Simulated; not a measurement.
# Os2Hf2, PBEsol: a self-consistent calculation at fixed positions

Program: an electronic-structure code (development build), plane waves with its own PAW datasets. The cell is disordered. It was generated, and needn't be a real material.

## Input

Lengths are in Å, energies in eV and positions fractional. Keys for the starting density, mixing and convergence are left out.

```yaml
crystal:
  lattice:
    - [4.517976, -0.595667, 0.77496]
    - [-0.027912, 4.39243, 0.250698]
    - [1.096529, -0.10355, 3.92045]
  atoms:
    - { symbol: Os, position: [0.437637, 0.60228, 0.915607] }
    - { symbol: Os, position: [0.381293, 0.099418, 0.687021] }
    - { symbol: Hf, position: [0.99246, 0.869635, 0.404961] }
    - { symbol: Hf, position: [0.850498, 0.345774, 0.054377] }
kpoints:
  mp_grid: { grid: [4, 4, 5], shift: [0.5, 0.0, 0.5] }
magnetization:
  spin_polarized: false
scf:
  occupations: { method: fermi_dirac }
  lower_state_search: "off"
hamiltonian:
  pseudopotentials: { kind: paw }
  xc: pbesol
basis:
  ecutwfc: 420
```

## Result

- Free energy: -53695.9879 eV per cell, -13423.9970 eV per atom (its zero depends on the PAW datasets)
- Energy extrapolated to zero smearing: -53695.9187 eV per cell
- Valence electrons: 84
- k-points at the start of the run: 40
- Spin: not polarised

Electrons near each atom are the smooth valence density's integral over a sphere (radii in Å: Os 1.40, Hf 1.40). The spheres may overlap, only waves up to 11 Å⁻¹ are summed, and the values aren't ionic charges.

| Atom | Electrons |
|---|---|
| Os 1 | 15.32 |
| Os 2 | 15.27 |
| Hf 3 | 24.37 |
| Hf 4 | 24.38 |

Long-wave Fourier components of the smooth valence density, as its integral over the cell times exp(-iG·r), in electrons:

| h k l | d, Å | Re | Im |
|---|---|---|---|
| 0 1 0 | 4.347 | 2.61 | -1.79 |
| 1 0 0 | 4.130 | 13.3 | 5.14 |
| 0 0 1 | 3.666 | 7.44 | -2.05 |
| 1 0 1 | 3.637 | 3.85 | -13.8 |
| 1 -1 0 | 3.251 | -2.06 | -13.3 |
| 0 1 1 | 2.937 | -23.4 | -17.4 |
| 1 -1 1 | 2.851 | -23.7 | 19.3 |
| 1 1 0 | 2.790 | 16.1 | -6.13 |
| 1 1 1 | 2.731 | 10.1 | -37.4 |
| 0 1 -1 | 2.685 | -29.8 | -15.8 |
| 1 0 -1 | 2.291 | -16.4 | 27.6 |
| 2 0 1 | 2.270 | -14.6 | 9.12 |
| 0 2 0 | 2.174 | -2.10 | 14.4 |
| 1 -1 -1 | 2.156 | -14.9 | 14.7 |

This state isn't known to be the ground state.
